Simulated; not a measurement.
# AlGe6Fe6, PBE: a self-consistent calculation at fixed positions

Program: an electronic-structure code (development build), plane waves with its own PAW datasets. The cell is a known structure type with other elements put in, then strained and with its atoms displaced. It was generated, and needn't be a real material.

## Input

Lengths are in Å, energies in eV and positions fractional. Keys for the starting density, mixing and convergence are left out.

```yaml
crystal:
  lattice:
    - [2.512198, 4.322923, -0.004173]
    - [-2.506972, 4.319906, -0.014067]
    - [0.015855, -0.016875, 8.030837]
  atoms:
    - { symbol: Al, position: [0.009448, 0.961625, 0.006397] }
    - { symbol: Ge, position: [0.309187, 0.31718, 0.483752] }
    - { symbol: Ge, position: [0.689333, 0.653026, 0.490761] }
    - { symbol: Ge, position: [0.311661, 0.345103, 0.977849] }
    - { symbol: Ge, position: [0.696841, 0.649719, 0.981478] }
    - { symbol: Ge, position: [0.003229, 0.995546, 0.334816] }
    - { symbol: Ge, position: [0.018358, 0.025766, 0.651332] }
    - { symbol: Fe, position: [0.4704, 0.495126, 0.249812] }
    - { symbol: Fe, position: [0.492911, 0.999899, 0.249206] }
    - { symbol: Fe, position: [0.964849, 0.553775, 0.22731] }
    - { symbol: Fe, position: [0.997424, 0.480317, 0.754834] }
    - { symbol: Fe, position: [0.506986, 0.013743, 0.748195] }
    - { symbol: Fe, position: [0.497098, 0.497557, 0.758504] }
kpoints:
  mp_grid: { grid: [4, 4, 3], shift: [0.5, 0.5, 0.5] }
magnetization:
  spin_polarized: false
scf:
  occupations: { method: fermi_dirac }
  lower_state_search: "off"
hamiltonian:
  pseudopotentials: { kind: paw }
  xc: pbe
basis:
  ecutwfc: 420
```

## Result

- Free energy: -53188.7645 eV per cell, -4091.4434 eV per atom (its zero depends on the PAW datasets)
- Energy extrapolated to zero smearing: -53188.4372 eV per cell
- Valence electrons: 183
- k-points at the start of the run: 24
- Spin: not polarised

Electrons near each atom are the smooth valence density's integral over a sphere (radii in Å: Al 1.40, Ge 1.40, Fe 1.40). The spheres may overlap, only waves up to 11 Å⁻¹ are summed, and the values aren't ionic charges.

| Atom | Electrons |
|---|---|
| Al 1 | 1.93 |
| Ge 2 | 13.23 |
| Ge 3 | 13.20 |
| Ge 4 | 13.52 |
| Ge 5 | 13.51 |
| Ge 6 | 13.21 |
| Ge 7 | 13.12 |
| Fe 8 | 16.10 |
| Fe 9 | 16.19 |
| Fe 10 | 16.28 |
| Fe 11 | 16.41 |
| Fe 12 | 16.20 |
| Fe 13 | 16.15 |

Long-wave Fourier components of the smooth valence density, as its integral over the cell times exp(-iG·r), in electrons:

| h k l | d, Å | Re | Im |
|---|---|---|---|
| 0 0 1 | 8.031 | -8.68 | 0.66 |
| 1 0 0 | 4.343 | -19.4 | -1.04 |
| 0 1 0 | 4.338 | -26.6 | -1.43 |
| 1 1 0 | 4.321 | -30.3 | 0.14 |
| 0 0 2 | 4.015 | -42.8 | 6.39 |
| 0 1 -1 | 3.826 | -23.8 | 4.73 |
| 1 0 1 | 3.822 | -8.99 | 0.68 |
| 1 0 -1 | 3.818 | -8.76 | 2.13 |
| 1 1 -1 | 3.812 | -16.6 | 4.56 |
| 0 1 1 | 3.808 | -7.33 | 0.22 |
| 1 1 1 | 3.799 | -4.73 | 2.43 |
| 0 1 -2 | 2.955 | -6.43 | 3.03 |
| 1 0 2 | 2.950 | 3.40 | -6.29 |
| 1 1 -2 | 2.948 | -4.14 | -2.81 |

This state isn't known to be the ground state.
